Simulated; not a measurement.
# La8Ni2, r2SCAN: a self-consistent calculation at fixed positions

Program: an electronic-structure code (development build), plane waves with its own PAW datasets. The cell is a known structure type with other elements put in, at an estimated volume. It was generated, and needn't be a real material.

## Input

Lengths are in Å, energies in eV and positions fractional. Keys for the starting density, mixing and convergence are left out.

```yaml
crystal:
  lattice:
    - [-4.635144, 4.635144, 4.260396]
    - [4.635144, -4.635144, 4.260396]
    - [4.635144, 4.635144, -4.260396]
  atoms:
    - { symbol: La, position: [0.2351, 0.9308, 0.3043] }
    - { symbol: La, position: [0.6808, 0.8765, 0.1957] }
    - { symbol: La, position: [0.6265, 0.9308, 0.6957] }
    - { symbol: La, position: [0.6808, 0.4851, 0.8043] }
    - { symbol: La, position: [0.5149, 0.3192, 0.1957] }
    - { symbol: La, position: [0.0692, 0.7649, 0.6957] }
    - { symbol: La, position: [0.1235, 0.3192, 0.8043] }
    - { symbol: La, position: [0.0692, 0.3735, 0.3043] }
    - { symbol: Ni, position: [0.0, 0.0, 0.0] }
    - { symbol: Ni, position: [0.75, 0.25, 0.5] }
kpoints:
  mp_grid: { grid: [3, 3, 3], shift: [0.5, 0.5, 0.5] }
magnetization:
  spin_polarized: false
scf:
  occupations: { method: gaussian, width: 0.0163 }
  lower_state_search: "off"
hamiltonian:
  pseudopotentials: { kind: paw }
  xc: r2scan
basis:
  ecutwfc: 500
```

## Result

- Free energy: -61808.1911 eV per cell, -6180.8191 eV per atom (its zero depends on the PAW datasets)
- Energy extrapolated to zero smearing: -61808.1899 eV per cell
- Valence electrons: 124
- k-points at the start of the run: 6
- Spin: not polarised

Electrons near each atom are the smooth valence density's integral over a sphere (radii in Å: La 1.40, Ni 1.38). The spheres may overlap, only waves up to 11 Å⁻¹ are summed, and the values aren't ionic charges.

| Atom | Electrons |
|---|---|
| La 1 | 8.18 |
| La 2 | 8.18 |
| La 3 | 8.18 |
| La 4 | 8.18 |
| La 5 | 8.18 |
| La 6 | 8.18 |
| La 7 | 8.18 |
| La 8 | 8.18 |
| Ni 9 | 17.58 |
| Ni 10 | 17.58 |

Long-wave Fourier components of the smooth valence density, as its integral over the cell times exp(-iG·r), in electrons:

| h k l | d, Å | Re | Im |
|---|---|---|---|
| 0 1 0 | 6.273 | 17.6 | -17.6 |
| 0 1 -1 | 6.273 | 17.6 | 17.6 |
| 1 0 0 | 6.273 | 17.6 | 17.6 |
| 1 0 -1 | 6.273 | 17.6 | -17.6 |
| 1 -1 1 | 4.635 | 38.1 | 0.00 |
| 1 -1 -1 | 4.635 | 38.1 | 0.00 |
| 0 1 -2 | 3.728 | 6.09 | -6.09 |
| 1 0 1 | 3.728 | 6.09 | -6.09 |
| 1 0 -2 | 3.728 | 6.09 | 6.09 |
| 2 -1 -1 | 3.728 | 6.09 | 6.09 |
| 0 1 1 | 3.728 | 6.09 | 6.09 |
| 1 -2 0 | 3.728 | 6.09 | -6.09 |
| 1 -2 1 | 3.728 | 6.09 | 6.09 |
| 2 -1 0 | 3.728 | 6.09 | -6.09 |

This state isn't known to be the ground state.
